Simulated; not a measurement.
# RbBH4, a composed functional: a self-consistent calculation at fixed positions

Program: an electronic-structure code (development build), plane waves with its own PAW datasets. The cell matches entry 4315654 of the Crystallography Open Database, at 0.980 times its volume per atom.

## Input

Lengths are in Å, energies in eV and positions fractional. Keys for the starting density, mixing and convergence are left out.

```yaml
crystal:
  lattice:
    - [2.66568437, 2.54967925, 0.0]
    - [2.66568437, -2.54967925, 0.0]
    - [0.0, 0.0, -3.88319184]
  atoms:
    - { symbol: Rb, position: [0.0, 0.0, 0.0] }
    - { symbol: B, position: [0.5, 0.5, 0.5] }
    - { symbol: H, position: [0.501, 0.259, 0.673] }
    - { symbol: H, position: [0.499, 0.741, 0.673] }
    - { symbol: H, position: [0.259, 0.501, 0.327] }
    - { symbol: H, position: [0.741, 0.499, 0.327] }
kpoints:
  mp_grid: { grid: [5, 5, 5], shift: [0.5, 0.5, 0.5] }
magnetization:
  spin_polarized: false
scf:
  occupations: { method: fermi_dirac }
  lower_state_search: "off"
hamiltonian:
  pseudopotentials: { kind: paw }
  xc:
    exchange: { pbe: { weight: 1.0, kappa: 0.761, mu: 0.1494 } }
    correlation: pbe
basis:
  ecutwfc: 420
```

## Result

- Free energy: -3441.7479 eV per cell, -573.6246 eV per atom (its zero depends on the PAW datasets)
- Energy extrapolated to zero smearing: -3441.7479 eV per cell
- Valence electrons: 16
- k-points at the start of the run: 27
- Spin: not polarised

Electrons near each atom are the smooth valence density's integral over a sphere (radii in Å: Rb 1.40, B 1.15, H 0.66). The spheres may overlap, only waves up to 11 Å⁻¹ are summed, and the values aren't ionic charges.

| Atom | Electrons |
|---|---|
| Rb 1 | 7.55 |
| B 2 | 4.13 |
| H 3 | 0.87 |
| H 4 | 0.87 |
| H 5 | 0.87 |
| H 6 | 0.87 |

Long-wave Fourier components of the smooth valence density, as its integral over the cell times exp(-iG·r), in electrons:

| h k l | d, Å | Re | Im |
|---|---|---|---|
| 0 0 1 | 3.883 | 1.86 | 0.00 |
| 0 1 0 | 3.685 | 1.55 | 0.00 |
| 1 0 0 | 3.685 | 1.55 | 0.00 |
| 0 1 1 | 2.673 | 5.43 | 1.11 |
| 0 1 -1 | 2.673 | 5.43 | -1.11 |
| 1 0 1 | 2.673 | 5.43 | -1.11 |
| 1 0 -1 | 2.673 | 5.43 | 1.11 |
| 1 1 0 | 2.666 | 4.99 | 0.00 |
| 1 -1 0 | 2.550 | 4.57 | 0.00 |
| 1 1 1 | 2.198 | 1.59 | 0.00 |
| 1 1 -1 | 2.198 | 1.59 | 0.00 |
| 1 -1 1 | 2.131 | 1.50 | 0.00 |
| 1 -1 -1 | 2.131 | 1.50 | 0.00 |
| 0 0 2 | 1.942 | 1.19 | 0.00 |

This state isn't known to be the ground state.
